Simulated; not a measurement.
# KF3Pb, a composed functional: a self-consistent calculation at fixed positions

Program: an electronic-structure code (development build), plane waves with its own PAW datasets. The cell is disordered. It was generated, and needn't be a real material.

## Input

Lengths are in Å, energies in eV and positions fractional. Keys for the starting density, mixing and convergence are left out.

```yaml
crystal:
  lattice:
    - [5.285232, -0.689211, 0.035238]
    - [0.074945, 4.399992, -0.486183]
    - [0.131583, -0.565286, 4.801414]
  atoms:
    - { symbol: K, position: [0.540436, 0.338167, 0.514474] }
    - { symbol: F, position: [0.0783, 0.332408, 0.214361] }
    - { symbol: F, position: [0.342524, 0.731869, 0.17674] }
    - { symbol: F, position: [0.840508, 0.524573, 0.043102] }
    - { symbol: Pb, position: [0.002074, 0.941518, 0.756736] }
kpoints:
  mp_grid: { grid: [4, 4, 4], shift: [0.0, 0.0, 0.0] }
magnetization:
  spin_polarized: false
scf:
  occupations: { method: fermi_dirac }
  lower_state_search: "off"
hamiltonian:
  pseudopotentials: { kind: paw }
  xc: { exchange: { b88: 0.66, slater: 0.34 }, correlation: lda }
basis:
  ecutwfc: 420
```

## Result

- Free energy: -15866.6766 eV per cell, -3173.3353 eV per atom (its zero depends on the PAW datasets)
- Energy extrapolated to zero smearing: -15866.6724 eV per cell
- Valence electrons: 44
- k-points at the start of the run: 36
- Spin: not polarised

Electrons near each atom are the smooth valence density's integral over a sphere (radii in Å: K 1.40, F 0.96, Pb 1.40). The spheres may overlap, only waves up to 11 Å⁻¹ are summed, and the values aren't ionic charges.

| Atom | Electrons |
|---|---|
| K 1 | 7.81 |
| F 2 | 6.62 |
| F 3 | 6.60 |
| F 4 | 6.61 |
| Pb 5 | 11.67 |

Long-wave Fourier components of the smooth valence density, as its integral over the cell times exp(-iG·r), in electrons:

| h k l | d, Å | Re | Im |
|---|---|---|---|
| 1 0 0 | 5.295 | 9.68 | -1.51 |
| 0 0 1 | 4.711 | 4.36 | -3.25 |
| 0 1 0 | 4.291 | -4.44 | -0.15 |
| 0 1 -1 | 3.592 | -1.23 | -5.26 |
| 1 0 1 | 3.563 | 2.58 | 5.70 |
| 1 -1 0 | 3.518 | 2.59 | -4.37 |
| 1 0 -1 | 3.478 | 14.5 | -4.41 |
| 1 1 0 | 3.175 | 7.78 | -3.60 |
| 1 -1 1 | 3.130 | 5.37 | 14.7 |
| 0 1 1 | 2.872 | -4.92 | 17.2 |
| 1 1 -1 | 2.836 | 3.29 | -16.8 |
| 2 0 0 | 2.647 | 9.09 | 2.74 |
| 1 -1 -1 | 2.585 | -14.1 | -7.92 |
| 1 1 1 | 2.468 | -12.7 | -0.94 |

This state isn't known to be the ground state.
